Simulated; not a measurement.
# Ti6Hg2, HSE06: a self-consistent calculation at fixed positions

Program: an electronic-structure code (development build), plane waves with its own PAW datasets. The cell is strained, with displaced atoms. It was generated, and needn't be a real material.

## Input

Lengths are in Å, energies in eV and positions fractional. Keys for the starting density, mixing and convergence are left out.

```yaml
crystal:
  lattice:
    - [8.137683, 0.006154, 0.000683]
    - [0.003077, 4.067449, -0.003477]
    - [0.000342, -0.003477, 4.072258]
  atoms:
    - { symbol: Ti, position: [0.014317, 0.580838, 0.484537] }
    - { symbol: Ti, position: [0.518674, 0.519148, 0.515052] }
    - { symbol: Ti, position: [0.239118, 0.997263, 0.472852] }
    - { symbol: Ti, position: [0.778026, 0.036148, 0.458862] }
    - { symbol: Ti, position: [0.246519, 0.491393, 0.962387] }
    - { symbol: Ti, position: [0.769152, 0.478012, 0.966713] }
    - { symbol: Hg, position: [0.001906, 0.07444, 0.998332] }
    - { symbol: Hg, position: [0.48497, 0.011908, 0.986757] }
kpoints:
  mp_grid: { grid: [1, 3, 3], shift: [0, 0, 0] }
magnetization:
  spin_polarized: false
scf:
  occupations: { method: fermi_dirac }
hamiltonian:
  pseudopotentials: { kind: paw }
  xc: hse06
basis:
  ecutwfc: 420
```

## Result

The hybrid ran on the mesh above. Its free energy and density were then corrected to a 3×5×5 mesh, by adding the change that a PBE run showed between the two meshes.

- Free energy: -42626.1280 eV per cell, -5328.2660 eV per atom (its zero depends on the PAW datasets)
- Valence electrons: 112
- k-points at the start of the run: 5
- Spin: not polarised

Electrons near each atom are the smooth valence density's integral over a sphere (radii in Å: Ti 1.40, Hg 1.40). The spheres may overlap, only waves up to 11 Å⁻¹ are summed, and the values aren't ionic charges.

| Atom | Electrons |
|---|---|
| Ti 1 | 11.10 |
| Ti 2 | 10.79 |
| Ti 3 | 10.99 |
| Ti 4 | 10.96 |
| Ti 5 | 10.99 |
| Ti 6 | 10.99 |
| Hg 7 | 19.15 |
| Hg 8 | 18.93 |

Long-wave Fourier components of the smooth valence density, as its integral over the cell times exp(-iG·r), in electrons:

| h k l | d, Å | Re | Im |
|---|---|---|---|
| 1 0 0 | 8.138 | 4.39 | -1.91 |
| 0 0 1 | 4.072 | 12.6 | 1.58 |
| 2 0 0 | 4.069 | 12.8 | 2.40 |
| 0 1 0 | 4.067 | 12.0 | -6.18 |
| 1 0 1 | 3.642 | 0.04 | -4.36 |
| 1 0 -1 | 3.642 | -1.71 | 1.39 |
| 1 1 0 | 3.640 | 3.12 | -4.79 |
| 1 -1 0 | 3.636 | -2.52 | 0.76 |
| 0 1 -1 | 2.880 | 8.57 | -5.53 |
| 2 1 0 | 2.879 | 12.0 | 5.27 |
| 2 0 1 | 2.879 | 10.2 | 5.65 |
| 2 0 -1 | 2.878 | 10.1 | 3.93 |
| 0 1 1 | 2.875 | 9.13 | -15.4 |
| 2 -1 0 | 2.874 | 8.69 | 4.27 |

This state isn't known to be the ground state.
